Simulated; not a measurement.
# Pr4F6Cl4, r2SCAN: a self-consistent calculation at fixed positions

Program: an electronic-structure code (development build), plane waves with its own PAW datasets. The cell is a known structure type with other elements put in, at an estimated volume. It was generated, and needn't be a real material.

## Input

Lengths are in Å, energies in eV and positions fractional. Keys for the starting density, mixing and convergence are left out.

```yaml
crystal:
  lattice:
    - [6.392168, 0.0, 0.0]
    - [-0.040791, 7.040259, 0.0]
    - [-2.898056, -2.739347, 7.512324]
  atoms:
    - { symbol: Pr, position: [0.58, 0.68111, 0.67621] }
    - { symbol: Pr, position: [0.42, 0.31889, 0.32379] }
    - { symbol: Pr, position: [0.92495, 0.807, 0.31351] }
    - { symbol: Pr, position: [0.07505, 0.193, 0.68649] }
    - { symbol: F, position: [0.8866, 0.7472, 0.992] }
    - { symbol: F, position: [0.1134, 0.2528, 0.008] }
    - { symbol: F, position: [0.4284, 0.028, 0.7853] }
    - { symbol: F, position: [0.5716, 0.972, 0.2147] }
    - { symbol: F, position: [0.3357, 0.5294, 0.8037] }
    - { symbol: F, position: [0.6643, 0.4706, 0.1963] }
    - { symbol: Cl, position: [0.7617, 0.3583, 0.605] }
    - { symbol: Cl, position: [0.2383, 0.6417, 0.395] }
    - { symbol: Cl, position: [0.8454, 0.8597, 0.5928] }
    - { symbol: Cl, position: [0.1546, 0.1403, 0.4072] }
kpoints:
  mp_grid: { grid: [3, 3, 3], shift: [0.0, 0.0, 0.5] }
magnetization:
  spin_polarized: false
scf:
  occupations: { method: fermi_dirac }
  lower_state_search: standard
hamiltonian:
  pseudopotentials: { kind: paw }
  xc: r2scan
basis:
  ecutwfc: 500
```

## Result

- Free energy: -37002.3170 eV per cell, -2643.0226 eV per atom (its zero depends on the PAW datasets)
- Energy extrapolated to zero smearing: -37001.7796 eV per cell
- Valence electrons: 122
- k-points at the start of the run: 14
- Spin: not polarised

Electrons near each atom are the smooth valence density's integral over a sphere (radii in Å: Pr 1.40, F 0.96, Cl 1.28). The spheres may overlap, only waves up to 11 Å⁻¹ are summed, and the values aren't ionic charges.

| Atom | Electrons |
|---|---|
| Pr 1 | 10.51 |
| Pr 2 | 10.51 |
| Pr 3 | 10.60 |
| Pr 4 | 10.60 |
| F 5 | 6.67 |
| F 6 | 6.67 |
| F 7 | 6.67 |
| F 8 | 6.67 |
| F 9 | 6.67 |
| F 10 | 6.67 |
| Cl 11 | 6.56 |
| Cl 12 | 6.56 |
| Cl 13 | 6.50 |
| Cl 14 | 6.50 |

Long-wave Fourier components of the smooth valence density, as its integral over the cell times exp(-iG·r), in electrons:

| h k l | d, Å | Re | Im |
|---|---|---|---|
| 0 0 1 | 7.512 | -17.2 | 0.00 |
| 0 1 0 | 6.614 | -1.56 | 0.00 |
| 0 1 -1 | 6.110 | -2.02 | 0.00 |
| 1 0 0 | 5.960 | -1.08 | 0.00 |
| 1 0 -1 | 5.801 | -3.61 | 0.00 |
| 1 -1 0 | 4.742 | 31.2 | 0.00 |
| 1 1 -1 | 4.697 | -35.0 | 0.00 |
| 0 1 1 | 4.289 | -0.38 | 0.00 |
| 1 1 0 | 4.168 | -10.1 | 0.00 |
| 1 -1 -1 | 4.088 | 13.3 | 0.00 |
| 1 0 1 | 4.015 | 5.14 | 0.00 |
| 1 -1 1 | 3.936 | -22.8 | 0.00 |
| 0 1 -2 | 3.888 | 0.59 | 0.00 |
| 1 0 -2 | 3.871 | -0.04 | 0.00 |

This state isn't known to be the ground state.
